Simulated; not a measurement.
# CsHgN3O5, PBE: a self-consistent calculation at fixed positions

Program: an electronic-structure code (development build), plane waves with its own PAW datasets. The cell is a crystal's, with a point defect. It was generated, and needn't be a real material.

## Input

Lengths are in Å, energies in eV and positions fractional. Keys for the starting density, mixing and convergence are left out.

```yaml
crystal:
  lattice:
    - [5.268125, 0.007105, 0.227314]
    - [0.007105, 5.313326, 0.21926]
    - [0.227314, 0.21926, 5.548205]
  atoms:
    - { symbol: Cs, position: [0.013588, 0.957158, 0.995171] }
    - { symbol: Hg, position: [0.495813, 0.502721, 0.512405] }
    - { symbol: "N", position: [0.041666, 0.485189, 0.480033] }
    - { symbol: "N", position: [0.495447, 0.99818, 0.497213] }
    - { symbol: "N", position: [0.486943, 0.483528, 0.004633] }
    - { symbol: O, position: [0.004709, 0.222006, 0.477685] }
    - { symbol: O, position: [0.49492, 0.989414, 0.226127] }
    - { symbol: O, position: [0.489056, 0.991573, 0.76317] }
    - { symbol: O, position: [0.216971, 0.485587, 0.001753] }
    - { symbol: O, position: [0.735426, 0.52374, 0.002821] }
kpoints:
  mp_grid: { grid: [4, 4, 3], shift: [0.0, 0.0, 0.0] }
magnetization:
  spin_polarized: false
scf:
  occupations: { method: fermi_dirac }
  lower_state_search: "off"
hamiltonian:
  pseudopotentials: { kind: paw }
  xc: pbe
basis:
  ecutwfc: 420
```

## Result

- Free energy: -23453.4243 eV per cell, -2345.3424 eV per atom (its zero depends on the PAW datasets)
- Energy extrapolated to zero smearing: -23453.2216 eV per cell
- Valence electrons: 74
- k-points at the start of the run: 26
- Spin: not polarised

Electrons near each atom are the smooth valence density's integral over a sphere (radii in Å: Cs 1.40, Hg 1.40, N 1.02, O 0.95). The spheres may overlap, only waves up to 11 Å⁻¹ are summed, and the values aren't ionic charges.

| Atom | Electrons |
|---|---|
| Cs 1 | 6.75 |
| Hg 2 | 18.45 |
| N 3 | 4.65 |
| N 4 | 4.76 |
| N 5 | 5.19 |
| O 6 | 5.57 |
| O 7 | 5.44 |
| O 8 | 5.49 |
| O 9 | 5.53 |
| O 10 | 5.67 |

Long-wave Fourier components of the smooth valence density, as its integral over the cell times exp(-iG·r), in electrons:

| h k l | d, Å | Re | Im |
|---|---|---|---|
| 0 0 1 | 5.520 | -8.39 | -0.12 |
| 0 1 0 | 5.301 | -14.1 | -3.27 |
| 1 0 0 | 5.254 | -19.8 | -3.17 |
| 0 1 1 | 3.987 | 5.63 | 5.62 |
| 1 0 1 | 3.976 | 10.6 | -1.10 |
| 1 -1 0 | 3.736 | 6.91 | 5.17 |
| 1 1 0 | 3.727 | 4.34 | -3.87 |
| 0 1 -1 | 3.678 | 6.45 | 6.25 |
| 1 0 -1 | 3.656 | 9.59 | 2.89 |
| 1 1 1 | 3.270 | -3.81 | 6.28 |
| 1 -1 1 | 3.098 | -0.89 | -5.69 |
| 1 -1 -1 | 3.090 | -2.71 | -8.20 |
| 1 1 -1 | 2.935 | -3.07 | 3.14 |
| 0 0 2 | 2.760 | 26.5 | -0.61 |

This state isn't known to be the ground state.
